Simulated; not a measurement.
# Ba2S6Ta2Mg, r2SCAN: a self-consistent calculation at fixed positions

Program: an electronic-structure code (development build), plane waves with its own PAW datasets. The cell is a crystal's, with a point defect. It was generated, and needn't be a real material.

## Input

Lengths are in Å, energies in eV and positions fractional. Keys for the starting density, mixing and convergence are left out.

```yaml
crystal:
  lattice:
    - [7.016661, -0.016801, 0.029425]
    - [-3.522881, 6.059767, -0.026846]
    - [0.024688, -0.011756, 5.835678]
  atoms:
    - { symbol: Ba, position: [0.353717, 0.67298, 0.742201] }
    - { symbol: Ba, position: [0.652007, 0.322871, 0.218363] }
    - { symbol: S, position: [0.185328, 0.340819, 0.248717] }
    - { symbol: S, position: [0.856999, 0.174604, 0.742067] }
    - { symbol: S, position: [0.686593, 0.820073, 0.263051] }
    - { symbol: S, position: [0.820691, 0.678902, 0.747737] }
    - { symbol: S, position: [0.169347, 0.80484, 0.278298] }
    - { symbol: S, position: [0.35823, 0.189666, 0.718598] }
    - { symbol: Ta, position: [0.022389, 0.008185, 0.986594] }
    - { symbol: Ta, position: [0.008261, 0.991645, 0.500393] }
    - { symbol: Mg, position: [0.681044, 0.305601, 0.742503] }
kpoints:
  mp_grid: { grid: [3, 3, 3], shift: [0.5, 0.0, 0.5] }
magnetization:
  spin_polarized: false
scf:
  occupations: { method: fermi_dirac }
  lower_state_search: "off"
hamiltonian:
  pseudopotentials: { kind: paw }
  xc: r2scan
basis:
  ecutwfc: 500
```

## Result

- Free energy: -39190.6020 eV per cell, -3562.7820 eV per atom (its zero depends on the PAW datasets)
- Energy extrapolated to zero smearing: -39190.5123 eV per cell
- Valence electrons: 92
- k-points at the start of the run: 14
- Spin: not polarised

Electrons near each atom are the smooth valence density's integral over a sphere (radii in Å: Ba 1.40, S 1.32, Ta 1.40, Mg 1.40). The spheres may overlap, only waves up to 11 Å⁻¹ are summed, and the values aren't ionic charges.

| Atom | Electrons |
|---|---|
| Ba 1 | 7.29 |
| Ba 2 | 7.35 |
| S 3 | 5.40 |
| S 4 | 5.81 |
| S 5 | 5.46 |
| S 6 | 5.64 |
| S 7 | 5.37 |
| S 8 | 5.69 |
| Ta 9 | 11.22 |
| Ta 10 | 11.42 |
| Mg 11 | 10.52 |

Long-wave Fourier components of the smooth valence density, as its integral over the cell times exp(-iG·r), in electrons:

| h k l | d, Å | Re | Im |
|---|---|---|---|
| 1 -1 0 | 6.083 | 14.9 | -7.71 |
| 1 0 0 | 6.058 | 13.5 | 6.30 |
| 0 1 0 | 6.051 | 14.8 | -7.94 |
| 0 0 1 | 5.835 | -1.92 | 9.72 |
| 1 -1 1 | 4.231 | 2.33 | -4.16 |
| 1 0 1 | 4.214 | -6.12 | -2.40 |
| 0 1 -1 | 4.209 | -6.82 | -0.46 |
| 0 1 1 | 4.192 | 4.76 | -3.41 |
| 1 0 -1 | 4.192 | 5.63 | 3.76 |
| 1 -1 -1 | 4.192 | -2.77 | 4.37 |
| 2 -1 0 | 3.508 | 24.1 | -2.61 |
| 1 -2 0 | 3.505 | 24.1 | -4.95 |
| 1 1 0 | 3.490 | 24.5 | 0.76 |
| 2 -2 0 | 3.041 | 3.60 | 5.60 |

This state isn't known to be the ground state.
